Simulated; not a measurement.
# CoFe, LDA: a self-consistent calculation at fixed positions

Program: an electronic-structure code (development build), plane waves with its own PAW datasets. The cell is a known structure type with other elements put in, at an estimated volume, with no exact symmetry. It was generated, and needn't be a real material.

## Input

Lengths are in Å, energies in eV and positions fractional. Keys for the starting density, mixing and convergence are left out.

```yaml
crystal:
  lattice:
    - [2.83338018, -0.07672732, 0.08279423]
    - [-0.04272523, 2.99410064, 0.03554226]
    - [0.02750518, 0.07914823, 2.92617292]
  atoms:
    - { symbol: Co, position: [0.022253139, 0.027840707, 0.976376388], spin: 2.65, spin_axis: [0.0, 0.0, 1.0] }
    - { symbol: Fe, position: [0.513335677, 0.509626424, 0.513309904], spin: 3.53, spin_axis: [0.92535, 0.0, 0.37911] }
kpoints:
  mp_grid: { grid: [6, 6, 6], shift: [0.5, 0.5, 0.0] }
magnetization:
  noncollinear: true
  spin_orbit: false
scf:
  occupations: { method: gaussian, width: 0.0267 }
hamiltonian:
  pseudopotentials: { kind: paw }
  xc: lda
basis:
  ecutwfc: 420
```

## Result

The moments were held by a constraint that the input above leaves out: spin_locking {"lock_directions": true}.

- Free energy: -9481.8418 eV per cell, -4740.9209 eV per atom (its zero depends on the PAW datasets)
- Energy extrapolated to zero smearing: -9481.8414 eV per cell
- Valence electrons: 33
- k-points at the start of the run: 108
- Spin: spinor wavefunctions
- Total spin moment of the cell: about (2.5, 0.0, 2.5) μB

Electrons near each atom are the smooth valence density's integral over a sphere (radii in Å: Co 1.39, Fe 1.40). The spheres may overlap, only waves up to 11 Å⁻¹ are summed, and the values aren't ionic charges. The spin moments are the program's own, under a smooth weight round each atom that overlaps its neighbours', so an atom can show some of a neighbour's spin and they needn't add up to the total.

| Atom | Electrons | Spin moment (x, y, z), μB |
|---|---|---|
| Co 1 | 16.75 | 0.05, 0.00, 1.51 |
| Fe 2 | 15.75 | 2.40, 0.00, 0.99 |

Long-wave Fourier components of the smooth valence density, as its integral over the cell times exp(-iG·r), in electrons:

| h k l | d, Å | Re | Im |
|---|---|---|---|
| 0 1 0 | 2.990 | 1.01 | -1.51 |
| 0 0 1 | 2.923 | 1.08 | 2.80 |
| 1 0 0 | 2.831 | 1.10 | -0.79 |
| 0 1 1 | 2.134 | 18.8 | -1.54 |
| 1 -1 0 | 2.101 | 18.6 | 0.14 |
| 1 0 1 | 2.075 | 18.3 | -1.36 |
| 0 1 -1 | 2.049 | 17.7 | -2.89 |
| 1 1 0 | 2.013 | 17.4 | -4.17 |
| 1 0 -1 | 1.995 | 17.4 | -2.70 |
| 1 -1 1 | 1.707 | 1.05 | 2.25 |
| 1 -1 -1 | 1.705 | 1.11 | -1.35 |
| 1 1 1 | 1.703 | 1.21 | 0.23 |
| 1 1 -1 | 1.617 | 0.35 | -3.04 |
| 0 2 0 | 1.495 | 12.4 | -3.12 |
